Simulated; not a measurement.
# NaCrS2Se4Ti2, r2SCAN: a self-consistent calculation at fixed positions

Program: an electronic-structure code (development build), plane waves with its own PAW datasets. The cell is a stack of two films. It was generated, and needn't be a real material.

## Input

Lengths are in Å, energies in eV and positions fractional. Keys for the starting density, mixing and convergence are left out.

```yaml
crystal:
  lattice:
    - [3.471281, -0.069867, -0.000422]
    - [-1.675131, -2.883645, -0.027896]
    - [-0.002418, 0.186112, 19.944017]
  atoms:
    - { symbol: Na, position: [0.327906, 0.701757, 0.142993], spin: 0.6 }
    - { symbol: Cr, position: [0.985068, 0.049316, 0.325568], spin: -0.32 }
    - { symbol: S, position: [0.704284, 0.465544, 0.243901], spin: 0.6 }
    - { symbol: S, position: [0.980932, 0.102986, 0.027917], spin: 0.6 }
    - { symbol: Se, position: [0.902506, 0.949605, 0.60491], spin: 0.6 }
    - { symbol: Se, position: [0.637036, 0.33533, 0.918008], spin: 0.6 }
    - { symbol: Ti, position: [0.640619, 0.322674, 0.538807], spin: -0.05 }
    - { symbol: Ti, position: [0.225944, 0.622041, 0.850669], spin: 0.05 }
    - { symbol: Se, position: [0.877271, 0.892039, 0.462008], spin: 0.6 }
    - { symbol: Se, position: [0.544957, 0.288899, 0.769491], spin: 0.6 }
kpoints:
  mp_grid: { grid: [6, 6, 1], shift: [0.0, 0.0, 0.0] }
magnetization:
  spin_polarized: true
scf:
  occupations: { method: cold, width: 0.0175 }
  lower_state_search: "off"
hamiltonian:
  pseudopotentials: { kind: paw }
  xc: r2scan
basis:
  ecutwfc: 500
```

## Result

- Free energy: -33609.5758 eV per cell, -3360.9576 eV per atom (its zero depends on the PAW datasets)
- Valence electrons: 123
- Spin: collinear
- Total spin moment of the cell: about -2.5 μB

Electrons near each atom are the smooth valence density's integral over a sphere (radii in Å: Na 1.40, Cr 1.40, S 1.32, Se 1.40, Ti 1.40). The spheres may overlap, only waves up to 11 Å⁻¹ are summed, and the values aren't ionic charges. The spin moments are the program's own, from other spheres that don't overlap.

| Atom | Electrons | Spin moment, μB |
|---|---|---|
| Na 1 | 8.29 | -0.01 |
| Cr 2 | 12.91 | -3.43 |
| S 3 | 5.35 | 0.18 |
| S 4 | 5.00 | 0.71 |
| Se 5 | 15.41 | 0.01 |
| Se 6 | 15.34 | 0.04 |
| Ti 7 | 11.53 | 0.11 |
| Ti 8 | 11.34 | 0.18 |
| Se 9 | 15.32 | 0.01 |
| Se 10 | 15.11 | 0.04 |

Long-wave Fourier components of the smooth valence density, as its integral over the cell times exp(-iG·r), in electrons:

| h k l | d, Å | Re | Im |
|---|---|---|---|
| 0 0 1 | 19.941 | -11.4 | 15.7 |
| 0 0 2 | 9.971 | 7.03 | 14.6 |
| 0 0 3 | 6.647 | -19.1 | 16.0 |
| 0 0 4 | 4.985 | -3.66 | -13.4 |
| 0 0 5 | 3.988 | -4.81 | 11.0 |
| 0 0 6 | 3.324 | -7.35 | 20.6 |
| 1 0 0 | 3.037 | 3.76 | 21.8 |
| 1 0 -1 | 3.006 | -14.8 | -2.21 |
| 1 0 1 | 2.998 | -26.6 | -34.4 |
| 1 -1 0 | 2.929 | 14.3 | -11.4 |
| 0 1 0 | 2.916 | 8.47 | -9.44 |
| 1 0 -2 | 2.913 | 11.4 | 15.8 |
| 1 -1 1 | 2.902 | -10.3 | -9.84 |
| 1 0 2 | 2.897 | 7.48 | 14.5 |

This state isn't known to be the ground state.
